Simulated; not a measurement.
# P6Sr6Ag6, PBE: a self-consistent calculation at fixed positions

Program: an electronic-structure code (development build), plane waves with its own PAW datasets. The cell is a slab in vacuum. It was generated, and needn't be a real material.

## Input

Lengths are in Å, energies in eV and positions fractional. Keys for the starting density, mixing and convergence are left out.

```yaml
crystal:
  lattice:
    - [4.348332, 0.0, 0.0]
    - [0.051844, -8.316987, 0.0]
    - [0.0, 0.0, 19.928774]
  atoms:
    - { symbol: P, position: [0.39969, 0.28474, 0.087939] }
    - { symbol: P, position: [0.897114, 0.277096, 0.278397] }
    - { symbol: P, position: [0.364391, 0.265231, 0.473257] }
    - { symbol: P, position: [0.919733, 0.744612, 0.168547] }
    - { symbol: P, position: [0.323859, 0.766401, 0.333049] }
    - { symbol: P, position: [0.834153, 0.752079, 0.531233] }
    - { symbol: Sr, position: [0.921085, 0.003968, 0.034688] }
    - { symbol: Sr, position: [0.421369, 0.995483, 0.219188] }
    - { symbol: Sr, position: [0.882102, 0.01273, 0.400729] }
    - { symbol: Sr, position: [0.922473, 0.51538, 0.036177] }
    - { symbol: Sr, position: [0.386653, 0.493754, 0.229646] }
    - { symbol: Sr, position: [0.833773, 0.505526, 0.410145] }
    - { symbol: Ag, position: [0.395222, 0.750689, 0.086068] }
    - { symbol: Ag, position: [0.888169, 0.745755, 0.290812] }
    - { symbol: Ag, position: [0.350343, 0.779499, 0.461942] }
    - { symbol: Ag, position: [0.918599, 0.263985, 0.161103] }
    - { symbol: Ag, position: [0.366033, 0.27235, 0.346018] }
    - { symbol: Ag, position: [0.834648, 0.284536, 0.531099] }
kpoints:
  mp_grid: { grid: [4, 2, 1], shift: [0.5, 0.0, 0.0] }
magnetization:
  spin_polarized: false
scf:
  occupations: { method: fermi_dirac }
  lower_state_search: "off"
hamiltonian:
  pseudopotentials: { kind: paw }
  xc: pbe
basis:
  ecutwfc: 420
```

## Result

- Free energy: -71349.0397 eV per cell, -3963.8355 eV per atom (its zero depends on the PAW datasets)
- Energy extrapolated to zero smearing: -71348.9211 eV per cell
- Valence electrons: 204
- k-points at the start of the run: 4
- Spin: not polarised

Electrons near each atom are the smooth valence density's integral over a sphere (radii in Å: P 1.39, Sr 1.40, Ag 1.40). The spheres may overlap, only waves up to 11 Å⁻¹ are summed, and the values aren't ionic charges.

| Atom | Electrons |
|---|---|
| P 1 | 4.40 |
| P 2 | 4.69 |
| P 3 | 4.51 |
| P 4 | 4.49 |
| P 5 | 4.99 |
| P 6 | 4.13 |
| Sr 7 | 7.98 |
| Sr 8 | 8.05 |
| Sr 9 | 8.06 |
| Sr 10 | 8.04 |
| Sr 11 | 8.13 |
| Sr 12 | 8.08 |
| Ag 13 | 18.10 |
| Ag 14 | 18.54 |
| Ag 15 | 18.11 |
| Ag 16 | 18.26 |
| Ag 17 | 18.25 |
| Ag 18 | 18.06 |

Long-wave Fourier components of the smooth valence density, as the integral over the cell of the density times exp(-iG·r), in electrons:

| h k l | d, Å | Re | Im |
|---|---|---|---|
| 0 0 1 | 19.929 | -26.6 | -110 |
| 0 0 2 | 9.964 | 18.9 | -4.86 |
| 0 1 0 | 8.317 | -6.85 | 0.84 |
| 0 1 1 | 7.675 | 5.13 | 12.6 |
| 0 1 -1 | 7.675 | -1.93 | 6.33 |
| 0 0 3 | 6.643 | -13.4 | -24.6 |
| 0 1 2 | 6.385 | -4.80 | 6.56 |
| 0 1 -2 | 6.385 | 6.17 | 2.51 |
| 0 1 3 | 5.191 | 14.3 | 7.82 |
| 0 1 -3 | 5.191 | -13.9 | 14.6 |
| 0 0 4 | 4.982 | 10.7 | -21.9 |
| 1 0 0 | 4.348 | 10.7 | 4.91 |
| 0 1 4 | 4.274 | 4.12 | 20.8 |
| 0 1 -4 | 4.274 | -5.64 | 8.85 |

This state isn't known to be the ground state.
